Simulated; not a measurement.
# Sr2S2O6, PBE: a self-consistent calculation at fixed positions

Program: an electronic-structure code (development build), plane waves with its own PAW datasets. The cell is a known structure type with other elements put in, then strained and with its atoms displaced. It was generated, and needn't be a real material.

## Input

Lengths are in Å, energies in eV and positions fractional. Keys for the starting density, mixing and convergence are left out.

```yaml
crystal:
  lattice:
    - [6.539832, -0.005396, -0.016745]
    - [-0.004496, 5.370789, 0.004495]
    - [-1.338309, 0.004585, 4.203862]
  atoms:
    - { symbol: Sr, position: [0.675837, 0.226976, 0.343588] }
    - { symbol: Sr, position: [0.308702, 0.750183, 0.704898] }
    - { symbol: S, position: [0.140025, 0.234137, 0.078313] }
    - { symbol: S, position: [0.842704, 0.744102, 0.930919] }
    - { symbol: O, position: [0.116938, 0.271072, 0.671795] }
    - { symbol: O, position: [0.884819, 0.759703, 0.324095] }
    - { symbol: O, position: [0.339519, 0.500169, 0.137493] }
    - { symbol: O, position: [0.68085, 0.002996, 0.842162] }
    - { symbol: O, position: [0.656664, 0.520453, 0.803013] }
    - { symbol: O, position: [0.30251, 0.003118, 0.149139] }
kpoints:
  mp_grid: { grid: [3, 4, 4], shift: [0.5, 0.0, 0.5] }
magnetization:
  spin_polarized: false
scf:
  occupations: { method: fermi_dirac }
  lower_state_search: "off"
hamiltonian:
  pseudopotentials: { kind: paw }
  xc: pbe
basis:
  ecutwfc: 420
```

## Result

- Free energy: -12300.4640 eV per cell, -1230.0464 eV per atom (its zero depends on the PAW datasets)
- Energy extrapolated to zero smearing: -12300.4640 eV per cell
- Valence electrons: 68
- k-points at the start of the run: 24
- Spin: not polarised

Electrons near each atom are the smooth valence density's integral over a sphere (radii in Å: Sr 1.40, S 1.32, O 0.95). The spheres may overlap, only waves up to 11 Å⁻¹ are summed, and the values aren't ionic charges.

| Atom | Electrons |
|---|---|
| Sr 1 | 8.03 |
| Sr 2 | 8.11 |
| S 3 | 6.16 |
| S 4 | 6.47 |
| O 5 | 5.60 |
| O 6 | 5.68 |
| O 7 | 5.60 |
| O 8 | 5.71 |
| O 9 | 5.71 |
| O 10 | 5.79 |

Long-wave Fourier components of the smooth valence density, as its integral over the cell times exp(-iG·r), in electrons:

| h k l | d, Å | Re | Im |
|---|---|---|---|
| 1 0 0 | 6.227 | -2.75 | -0.37 |
| 0 1 0 | 5.371 | 0.90 | 0.67 |
| 0 0 1 | 4.200 | 7.28 | 1.76 |
| 1 0 -1 | 4.114 | -1.18 | -1.66 |
| 1 -1 0 | 4.069 | 2.82 | 1.06 |
| 1 1 0 | 4.065 | -0.29 | 1.09 |
| 0 1 1 | 3.311 | -3.25 | -0.61 |
| 0 1 -1 | 3.306 | 4.57 | 3.90 |
| 1 -1 -1 | 3.270 | 14.7 | 1.93 |
| 1 1 -1 | 3.262 | -12.6 | -0.83 |
| 2 0 0 | 3.113 | -17.1 | -1.54 |
| 1 0 1 | 3.074 | -5.13 | -3.45 |
| 2 0 -1 | 2.974 | -16.3 | 3.28 |
| 2 -1 0 | 2.695 | 14.2 | 0.48 |

This state isn't known to be the ground state.
